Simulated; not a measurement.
# Ti2N2Br2S6PdTa2, a composed functional: a self-consistent calculation at fixed positions

Program: an electronic-structure code (development build), plane waves with its own PAW datasets. The cell is a stack of two films. It was generated, and needn't be a real material.

## Input

Lengths are in Å, energies in eV and positions fractional. Keys for the starting density, mixing and convergence are left out.

```yaml
crystal:
  lattice:
    - [3.607345, 0.034818, 0.128685]
    - [0.735363, -8.94049, 0.184938]
    - [0.347808, -0.173556, 9.831539]
  atoms:
    - { symbol: Ti, position: [0.462539, 0.50201, 0.272736] }
    - { symbol: Ti, position: [0.01217, 0.330966, 0.084018] }
    - { symbol: "N", position: [0.520174, 0.371993, 0.103629] }
    - { symbol: "N", position: [0.984406, 0.452234, 0.267816] }
    - { symbol: Br, position: [0.463877, 0.739763, 0.101502] }
    - { symbol: Br, position: [0.977841, 0.073446, 0.256152] }
    - { symbol: S, position: [0.334982, 0.083695, 0.554029] }
    - { symbol: S, position: [0.078715, 0.510496, 0.787063] }
    - { symbol: Pd, position: [0.21158, 0.283872, 0.665874] }
    - { symbol: S, position: [0.159257, 0.438737, 0.475808] }
    - { symbol: S, position: [0.308086, 0.131763, 0.833938] }
    - { symbol: Ta, position: [0.557841, 0.571976, 0.625708] }
    - { symbol: Ta, position: [0.905768, 0.967901, 0.706958] }
    - { symbol: S, position: [0.495583, 0.801757, 0.796848] }
    - { symbol: S, position: [0.003109, 0.777566, 0.546516] }
kpoints:
  mp_grid: { grid: [5, 2, 2], shift: [0.5, 0.0, 0.0] }
magnetization:
  spin_polarized: false
scf:
  occupations: { method: fermi_dirac }
  lower_state_search: "off"
hamiltonian:
  pseudopotentials: { kind: paw }
  xc: { exchange: { rpw86: 0.25, pbe: 0.75 }, correlation: lda }
basis:
  ecutwfc: 420
```

## Result

- Free energy: -44151.1414 eV per cell, -2943.4094 eV per atom (its zero depends on the PAW datasets)
- Energy extrapolated to zero smearing: -44151.0594 eV per cell
- Valence electrons: 128
- k-points at the start of the run: 12
- Spin: not polarised

Electrons near each atom are the smooth valence density's integral over a sphere (radii in Å: Ti 1.40, N 1.02, Br 1.40, S 1.32, Pd 1.40, Ta 1.40). The spheres may overlap, only waves up to 11 Å⁻¹ are summed, and the values aren't ionic charges.

| Atom | Electrons |
|---|---|
| Ti 1 | 11.76 |
| Ti 2 | 11.43 |
| N 3 | 5.05 |
| N 4 | 5.04 |
| Br 5 | 6.02 |
| Br 6 | 5.97 |
| S 7 | 5.63 |
| S 8 | 5.53 |
| Pd 9 | 17.91 |
| S 10 | 5.67 |
| S 11 | 5.58 |
| Ta 12 | 11.10 |
| Ta 13 | 11.31 |
| S 14 | 5.50 |
| S 15 | 5.47 |

Long-wave Fourier components of the smooth valence density, as its integral over the cell times exp(-iG·r), in electrons:

| h k l | d, Å | Re | Im |
|---|---|---|---|
| 0 0 1 | 9.808 | -14.2 | 17.9 |
| 0 1 0 | 8.943 | -21.1 | -17.9 |
| 0 1 1 | 6.730 | -0.49 | 14.3 |
| 0 1 -1 | 6.493 | 2.29 | -18.9 |
| 0 0 2 | 4.904 | -25.6 | -36.9 |
| 0 2 0 | 4.471 | 8.26 | 10.8 |
| 0 1 2 | 4.367 | -10.2 | 11.3 |
| 0 1 -2 | 4.236 | 11.0 | -4.06 |
| 0 2 1 | 4.125 | -6.11 | -1.71 |
| 0 2 -1 | 4.014 | -13.6 | 17.5 |
| 1 0 0 | 3.592 | 4.34 | -18.3 |
| 1 0 1 | 3.449 | 7.11 | 9.39 |
| 1 1 0 | 3.417 | -6.52 | -7.80 |
| 0 2 2 | 3.365 | -6.38 | 14.3 |

This state isn't known to be the ground state.
